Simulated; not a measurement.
# Ga8Li4Ca4, r2SCAN: a self-consistent calculation at fixed positions

Program: an electronic-structure code (development build), plane waves with its own PAW datasets. The cell is a known structure type with other elements put in, at an estimated volume. It was generated, and needn't be a real material.

## Input

Lengths are in Å, energies in eV and positions fractional. Keys for the starting density, mixing and convergence are left out.

```yaml
crystal:
  lattice:
    - [8.252716, 0.0, 0.0]
    - [0.0, 3.929865, 0.0]
    - [0.0, 0.0, 11.05533]
  atoms:
    - { symbol: Ga, position: [0.23, 0.25, 0.431] }
    - { symbol: Ga, position: [0.27, 0.75, 0.931] }
    - { symbol: Ga, position: [0.73, 0.25, 0.069] }
    - { symbol: Ga, position: [0.77, 0.75, 0.569] }
    - { symbol: Li, position: [0.998, 0.25, 0.613] }
    - { symbol: Li, position: [0.502, 0.75, 0.113] }
    - { symbol: Li, position: [0.498, 0.25, 0.887] }
    - { symbol: Li, position: [0.002, 0.75, 0.387] }
    - { symbol: Ga, position: [0.664, 0.25, 0.674] }
    - { symbol: Ga, position: [0.836, 0.75, 0.174] }
    - { symbol: Ga, position: [0.164, 0.25, 0.826] }
    - { symbol: Ga, position: [0.336, 0.75, 0.326] }
    - { symbol: Ca, position: [0.135, 0.25, 0.136] }
    - { symbol: Ca, position: [0.365, 0.75, 0.636] }
    - { symbol: Ca, position: [0.635, 0.25, 0.364] }
    - { symbol: Ca, position: [0.865, 0.75, 0.864] }
kpoints:
  mp_grid: { grid: [2, 5, 2], shift: [0.0, 0.0, 0.0] }
magnetization:
  spin_polarized: false
scf:
  occupations: { method: fermi_dirac }
  lower_state_search: "off"
hamiltonian:
  pseudopotentials: { kind: paw }
  xc: r2scan
basis:
  ecutwfc: 500
```

## Result

- Free energy: -38435.5592 eV per cell, -2402.2225 eV per atom (its zero depends on the PAW datasets)
- Energy extrapolated to zero smearing: -38435.4325 eV per cell
- Valence electrons: 156
- k-points at the start of the run: 12
- Spin: not polarised

Electrons near each atom are the smooth valence density's integral over a sphere (radii in Å: Ga 1.40, Li 1.40, Ca 1.40). The spheres may overlap, only waves up to 11 Å⁻¹ are summed, and the values aren't ionic charges.

| Atom | Electrons |
|---|---|
| Ga 1 | 12.08 |
| Ga 2 | 12.08 |
| Ga 3 | 12.08 |
| Ga 4 | 12.08 |
| Li 5 | 2.66 |
| Li 6 | 2.66 |
| Li 7 | 2.66 |
| Li 8 | 2.66 |
| Ga 9 | 12.09 |
| Ga 10 | 12.09 |
| Ga 11 | 12.09 |
| Ga 12 | 12.09 |
| Ca 13 | 8.36 |
| Ca 14 | 8.36 |
| Ca 15 | 8.36 |
| Ca 16 | 8.36 |

Long-wave Fourier components of the smooth valence density, as its integral over the cell times exp(-iG·r), in electrons:

| h k l | d, Å | Re | Im |
|---|---|---|---|
| 1 0 1 | 6.613 | 12.7 | 0.00 |
| 1 0 -1 | 6.613 | 12.7 | 0.00 |
| 0 0 2 | 5.528 | 0.26 | 0.00 |
| 1 0 2 | 4.593 | 42.0 | 0.00 |
| 1 0 -2 | 4.593 | -42.0 | 0.00 |
| 2 0 0 | 4.126 | -55.4 | 0.00 |
| 2 0 1 | 3.866 | 7.81 | 0.00 |
| 2 0 -1 | 3.866 | -7.81 | 0.00 |
| 0 1 1 | 3.703 | 4.89 | 0.00 |
| 0 1 -1 | 3.703 | -4.89 | 0.00 |
| 1 1 1 | 3.378 | 7.61 | 0.00 |
| 1 1 -1 | 3.378 | 7.61 | 0.00 |
| 1 -1 1 | 3.378 | -7.61 | 0.00 |
| 1 -1 -1 | 3.378 | -7.61 | 0.00 |

This state isn't known to be the ground state.
